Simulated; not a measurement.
# F6KAgCs2, r2SCAN: a self-consistent calculation at fixed positions

Program: an electronic-structure code (development build), plane waves with its own PAW datasets. The cell is strained, with displaced atoms. It was generated, and needn't be a real material.

## Input

Lengths are in Å, energies in eV and positions fractional. Keys for the starting density, mixing and convergence are left out.

```yaml
crystal:
  lattice:
    - [-0.12413, 4.617774, 4.518416]
    - [4.537132, -0.090002, 4.484288]
    - [4.537749, 4.584263, -0.090619]
  atoms:
    - { symbol: F, position: [0.756342, 0.198964, 0.249144] }
    - { symbol: F, position: [0.213374, 0.780403, 0.237697] }
    - { symbol: F, position: [0.221353, 0.769456, 0.778983] }
    - { symbol: F, position: [0.77083, 0.227743, 0.771081] }
    - { symbol: F, position: [0.235317, 0.206932, 0.781413] }
    - { symbol: F, position: [0.767768, 0.782285, 0.222113] }
    - { symbol: K, position: [0.481731, 0.529872, 0.479167] }
    - { symbol: Ag, position: [0.999008, 0.996239, 0.018101] }
    - { symbol: Cs, position: [0.244337, 0.244888, 0.269664] }
    - { symbol: Cs, position: [0.763994, 0.747104, 0.733476] }
kpoints:
  mp_grid: { grid: [4, 4, 4], shift: [0.5, 0.0, 0.0] }
magnetization:
  spin_polarized: false
scf:
  occupations: { method: fermi_dirac, width: 0.0218 }
  lower_state_search: "off"
hamiltonian:
  pseudopotentials: { kind: paw }
  xc: r2scan
basis:
  ecutwfc: 500
```

## Result

- Free energy: -25382.1390 eV per cell, -2538.2139 eV per atom (its zero depends on the PAW datasets)
- Energy extrapolated to zero smearing: -25382.1228 eV per cell
- Valence electrons: 88
- k-points at the start of the run: 32
- Spin: not polarised

Electrons near each atom are the smooth valence density's integral over a sphere (radii in Å: F 0.96, K 1.40, Ag 1.40, Cs 1.40). The spheres may overlap, only waves up to 11 Å⁻¹ are summed, and the values aren't ionic charges.

| Atom | Electrons |
|---|---|
| F 1 | 6.70 |
| F 2 | 6.72 |
| F 3 | 6.68 |
| F 4 | 6.66 |
| F 5 | 6.68 |
| F 6 | 6.70 |
| K 7 | 7.92 |
| Ag 8 | 18.23 |
| Cs 9 | 6.68 |
| Cs 10 | 6.69 |

Long-wave Fourier components of the smooth valence density, as the integral over the cell of the density times exp(-iG·r), in electrons:

| h k l | d, Å | Re | Im |
|---|---|---|---|
| 1 0 0 | 5.381 | 15.0 | -0.52 |
| 0 0 1 | 5.331 | 12.6 | -2.85 |
| 0 1 0 | 5.327 | 17.4 | 2.03 |
| 1 1 1 | 5.191 | 15.7 | -1.46 |
| 1 0 1 | 4.644 | 24.4 | -0.40 |
| 0 1 1 | 4.597 | 24.8 | -2.45 |
| 1 1 0 | 4.545 | 24.7 | 2.15 |
| 1 -1 0 | 3.312 | 15.2 | 0.04 |
| 1 0 -1 | 3.277 | 14.7 | 0.45 |
| 0 1 -1 | 3.269 | 14.7 | 1.97 |
| 2 1 1 | 3.228 | 14.4 | 0.84 |
| 1 1 2 | 3.224 | 14.1 | -1.22 |
| 1 2 1 | 3.188 | 15.6 | -4.06 |
| 1 -1 1 | 2.816 | 8.31 | -4.24 |

This state isn't known to be the ground state.
